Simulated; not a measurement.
# Sr2Cu3Cl2O4, a composed functional: a self-consistent calculation at fixed positions

Program: an electronic-structure code (development build), plane waves with its own PAW datasets. The cell is disordered. It was generated, and needn't be a real material.

## Input

Lengths are in Å, energies in eV and positions fractional. Keys for the starting density, mixing and convergence are left out.

```yaml
crystal:
  lattice:
    - [6.331727, -0.525773, 0.548273]
    - [0.27983, 5.807473, 0.499796]
    - [-0.42451, -0.087588, 5.406309]
  atoms:
    - { symbol: Sr, position: [0.296232, 0.688131, 0.316785] }
    - { symbol: Sr, position: [0.792974, 0.740151, 0.557039] }
    - { symbol: Cu, position: [0.143243, 0.468902, 0.84069] }
    - { symbol: Cu, position: [0.789543, 0.22716, 0.727975] }
    - { symbol: Cu, position: [0.137588, 0.995266, 0.865802] }
    - { symbol: Cl, position: [0.943211, 0.160585, 0.257319] }
    - { symbol: Cl, position: [0.642546, 0.3976, 0.109003] }
    - { symbol: O, position: [0.449999, 0.987864, 0.651474] }
    - { symbol: O, position: [0.672716, 0.761989, 0.07137] }
    - { symbol: O, position: [0.512705, 0.305456, 0.463392] }
    - { symbol: O, position: [0.441388, 0.268247, 0.803788] }
kpoints:
  mp_grid: { grid: [3, 3, 4], shift: [0.5, 0.0, 0.5] }
magnetization:
  spin_polarized: false
scf:
  occupations: { method: fermi_dirac }
  lower_state_search: "off"
hamiltonian:
  pseudopotentials: { kind: paw }
  xc: { exchange: { slater: 0.64, rpw86: 0.36 }, correlation: lyp }
basis:
  ecutwfc: 420
```

## Result

- Free energy: -30967.3432 eV per cell, -2815.2130 eV per atom (its zero depends on the PAW datasets)
- Energy extrapolated to zero smearing: -30967.2502 eV per cell
- Valence electrons: 115
- k-points at the start of the run: 18
- Spin: not polarised

Electrons near each atom are the smooth valence density's integral over a sphere (radii in Å: Sr 1.40, Cu 1.40, Cl 1.28, O 0.95). The spheres may overlap, only waves up to 11 Å⁻¹ are summed, and the values aren't ionic charges.

| Atom | Electrons |
|---|---|
| Sr 1 | 7.99 |
| Sr 2 | 8.03 |
| Cu 3 | 18.23 |
| Cu 4 | 18.26 |
| Cu 5 | 18.15 |
| Cl 6 | 6.14 |
| Cl 7 | 6.12 |
| O 8 | 5.35 |
| O 9 | 5.37 |
| O 10 | 5.34 |
| O 11 | 5.32 |

Long-wave Fourier components of the smooth valence density, as the integral over the cell of the density times exp(-iG·r), in electrons:

| h k l | d, Å | Re | Im |
|---|---|---|---|
| 1 0 0 | 6.374 | 9.78 | -1.68 |
| 0 1 0 | 5.821 | 1.50 | -18.5 |
| 0 0 1 | 5.412 | 10.9 | 37.3 |
| 1 -1 0 | 4.359 | -7.00 | 2.23 |
| 1 1 0 | 4.240 | 14.7 | -0.01 |
| 1 0 1 | 4.148 | 18.7 | 0.33 |
| 1 0 -1 | 4.103 | 6.65 | -27.4 |
| 0 1 1 | 4.100 | 19.8 | 4.85 |
| 0 1 -1 | 3.839 | -21.4 | -7.71 |
| 1 -1 -1 | 3.466 | 5.74 | 13.7 |
| 1 1 1 | 3.431 | -3.65 | -9.67 |
| 1 -1 1 | 3.328 | 8.74 | -10.5 |
| 1 1 -1 | 3.252 | 3.76 | -4.84 |
| 2 0 0 | 3.187 | -16.1 | -16.8 |

This state isn't known to be the ground state.
